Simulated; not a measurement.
# I4Te3, HSE06: a self-consistent calculation at fixed positions

Program: an electronic-structure code (development build), plane waves with its own PAW datasets. The cell is a crystal's, with a point defect. It was generated, and needn't be a real material.

## Input

Lengths are in Å, energies in eV and positions fractional. Keys for the starting density, mixing and convergence are left out.

```yaml
crystal:
  lattice:
    - [0.060697, 4.271568, -0.093791]
    - [7.353958, -2.024151, 0.005444]
    - [-0.196531, 2.343383, -9.742429]
  atoms:
    - { symbol: I, position: [0.661792, 0.109469, 0.832966] }
    - { symbol: I, position: [0.359815, 0.871211, 0.179382] }
    - { symbol: Te, position: [0.926839, 0.712016, 0.844031] }
    - { symbol: Te, position: [0.070239, 0.318395, 0.156576] }
    - { symbol: I, position: [0.136213, 0.777142, 0.548189] }
    - { symbol: I, position: [0.85299, 0.236702, 0.463373] }
    - { symbol: Te, position: [0.301884, 0.418451, 0.827361] }
kpoints:
  mp_grid: { grid: [3, 2, 1], shift: [0, 0, 0] }
magnetization:
  spin_polarized: false
scf:
  occupations: { method: fermi_dirac, width: 0.0128 }
hamiltonian:
  pseudopotentials: { kind: paw }
  xc: hse06
basis:
  ecutwfc: 420
```

## Result

The hybrid ran on the mesh above. Its free energy and density were then corrected to a 5×3×2 mesh, by adding the change that a PBE run showed between the two meshes.

- Free energy: -51021.2331 eV per cell, -7288.7476 eV per atom (its zero depends on the PAW datasets)
- Valence electrons: 116
- k-points at the start of the run: 4
- Spin: not polarised

Electrons near each atom are the smooth valence density's integral over a sphere (radii in Å: I 1.40, Te 1.40). The spheres may overlap, only waves up to 11 Å⁻¹ are summed, and the values aren't ionic charges.

| Atom | Electrons |
|---|---|
| I 1 | 15.03 |
| I 2 | 14.94 |
| Te 3 | 13.85 |
| Te 4 | 13.70 |
| I 5 | 14.95 |
| I 6 | 14.94 |
| Te 7 | 13.84 |

Long-wave Fourier components of the smooth valence density, as its integral over the cell times exp(-iG·r), in electrons:

| h k l | d, Å | Re | Im |
|---|---|---|---|
| 0 0 1 | 9.690 | 7.49 | 13.6 |
| 0 1 0 | 7.381 | 4.62 | -4.90 |
| 0 1 -1 | 5.925 | 1.30 | 5.07 |
| 0 1 1 | 5.819 | -9.16 | -9.43 |
| 0 0 2 | 4.845 | -8.64 | 9.75 |
| 0 1 -2 | 4.085 | -10.3 | 5.73 |
| 1 0 1 | 4.073 | -23.5 | -5.71 |
| 1 -1 1 | 4.018 | 23.1 | 16.6 |
| 0 1 2 | 4.016 | 12.0 | -5.34 |
| 1 0 0 | 4.012 | 17.9 | -9.08 |
| 1 -1 0 | 3.943 | -29.6 | 9.64 |
| 0 2 0 | 3.690 | -31.8 | 14.7 |
| 1 0 2 | 3.541 | -9.90 | 3.71 |
| 1 -1 2 | 3.516 | -5.13 | 2.46 |

This state isn't known to be the ground state.
